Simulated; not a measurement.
# Pt2Rh2, PBE with spin-orbit coupling: a self-consistent calculation at fixed positions

Program: an electronic-structure code (development build), plane waves with its own PAW datasets. The cell is a known structure type with other elements put in, at an estimated volume. It was generated, and needn't be a real material.

## Input

Lengths are in Å, energies in eV and positions fractional. Keys for the starting density, mixing and convergence are left out.

```yaml
crystal:
  lattice:
    - [1.631878, 2.826493, 0.0]
    - [-1.631878, 2.826493, 0.0]
    - [0.0, 0.0, 4.944813]
  atoms:
    - { symbol: Pt, position: [0.3333, 0.3334, 0.25] }
    - { symbol: Pt, position: [0.6666, 0.6667, 0.75] }
    - { symbol: Rh, position: [0.0, 0.0, 0.0], spin: 1, spin_axis: [0.0, 0.0, 1.0] }
    - { symbol: Rh, position: [0.0, 0.0, 0.5], spin: 1, spin_axis: [0.0, 0.0, 1.0] }
kpoints:
  mp_grid: { grid: [6, 6, 4], shift: [0.0, 0.0, 0.0] }
magnetization:
  noncollinear: true
  spin_orbit: true
scf:
  occupations: { method: methfessel_paxton, width: 0.0574 }
hamiltonian:
  pseudopotentials: { kind: paw_fr }
  xc: pbe
basis:
  ecutwfc: 420
```

## Result

- Free energy: -37911.5651 eV per cell, -9477.8913 eV per atom (its zero depends on the PAW datasets)
- Energy extrapolated to zero smearing: -37911.5643 eV per cell
- Valence electrons: 70
- k-points at the start of the run: 63
- Spin: spinor wavefunctions, with every site's spin moment under 0.01 μB

Electrons near each atom are the smooth valence density's integral over a sphere (radii in Å: Pt 1.40, Rh 1.40). The spheres may overlap, only waves up to 11 Å⁻¹ are summed, and the values aren't ionic charges.

| Atom | Electrons |
|---|---|
| Pt 1 | 18.54 |
| Pt 2 | 18.54 |
| Rh 3 | 18.34 |
| Rh 4 | 18.34 |

Long-wave Fourier components of the smooth valence density, as its integral over the cell times exp(-iG·r), in electrons:

| h k l | d, Å | Re | Im |
|---|---|---|---|
| 0 1 0 | 2.826 | 10.1 | 0.00 |
| 1 0 0 | 2.826 | 10.1 | 0.00 |
| 1 1 0 | 2.826 | 10.1 | 0.00 |
| 0 0 2 | 2.472 | 0.26 | 0.00 |
| 0 1 1 | 2.454 | -15.1 | 0.00 |
| 0 1 -1 | 2.454 | 15.1 | 0.00 |
| 1 0 1 | 2.454 | -15.1 | 0.00 |
| 1 0 -1 | 2.454 | 15.1 | 0.00 |
| 1 1 1 | 2.454 | 15.1 | 0.00 |
| 1 1 -1 | 2.454 | -15.1 | 0.00 |
| 0 1 2 | 1.861 | 17.4 | 0.00 |
| 0 1 -2 | 1.861 | 17.4 | 0.00 |
| 1 0 2 | 1.861 | 17.4 | 0.00 |
| 1 0 -2 | 1.861 | 17.4 | 0.00 |

This state isn't known to be the ground state.
